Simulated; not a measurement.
# Os2Ga4, LDA with spin-orbit coupling: a self-consistent calculation at fixed positions

Program: an electronic-structure code (development build), plane waves with its own PAW datasets. The cell is strained, with displaced atoms. It was generated, and needn't be a real material.

## Input

Lengths are in Å, energies in eV and positions fractional. Keys for the starting density, mixing and convergence are left out.

```yaml
crystal:
  lattice:
    - [0.002871, 4.792924, 0.032298]
    - [-0.00356, -2.366661, 4.40099]
    - [4.139138, 2.398958, 0.014147]
  atoms:
    - { symbol: Os, position: [0.971672, 0.949002, 0.009586] }
    - { symbol: Os, position: [0.269127, 0.538467, 0.529799] }
    - { symbol: Ga, position: [0.708702, 0.983197, 0.570335] }
    - { symbol: Ga, position: [0.293965, 0.987404, 0.355761] }
    - { symbol: Ga, position: [0.578749, 0.507654, 0.79178] }
    - { symbol: Ga, position: [0.961015, 0.483572, 0.137279] }
kpoints:
  mp_grid: { grid: [5, 4, 4], shift: [0.0, 0.5, 0.5] }
magnetization:
  noncollinear: true
  spin_orbit: true
scf:
  occupations: { method: fermi_dirac }
hamiltonian:
  pseudopotentials: { kind: paw_fr }
  xc: lda
basis:
  ecutwfc: 420
```

## Result

- Free energy: -37120.4777 eV per cell, -6186.7463 eV per atom (its zero depends on the PAW datasets)
- Energy extrapolated to zero smearing: -37120.4570 eV per cell
- Valence electrons: 84
- k-points at the start of the run: 40
- Spin: spinor wavefunctions, with every site's spin moment under 0.01 μB

Electrons near each atom are the smooth valence density's integral over a sphere (radii in Å: Os 1.40, Ga 1.40). The spheres may overlap, only waves up to 11 Å⁻¹ are summed, and the values aren't ionic charges.

| Atom | Electrons |
|---|---|
| Os 1 | 14.98 |
| Os 2 | 15.05 |
| Ga 3 | 12.81 |
| Ga 4 | 12.45 |
| Ga 5 | 12.47 |
| Ga 6 | 12.49 |

Long-wave Fourier components of the smooth valence density, as its integral over the cell times exp(-iG·r), in electrons:

| h k l | d, Å | Re | Im |
|---|---|---|---|
| 0 1 0 | 4.417 | -0.29 | 8.22 |
| 0 0 1 | 4.138 | -6.20 | -0.13 |
| 1 0 1 | 3.772 | 7.90 | -3.16 |
| 1 0 0 | 3.770 | 5.09 | -1.69 |
| 1 -1 1 | 3.740 | 0.87 | 0.00 |
| 1 -1 0 | 3.735 | 3.60 | 4.10 |
| 0 1 -1 | 3.021 | -3.36 | 6.34 |
| 0 1 1 | 3.018 | -5.84 | -8.56 |
| 1 1 0 | 2.414 | 3.54 | 2.62 |
| 1 1 1 | 2.414 | -4.36 | 4.57 |
| 2 -1 1 | 2.396 | 1.24 | 3.84 |
| 1 -2 1 | 2.389 | -1.36 | -9.01 |
| 1 -2 0 | 2.387 | 5.48 | -5.33 |
| 1 0 2 | 2.312 | 20.3 | -13.6 |

This state isn't known to be the ground state.
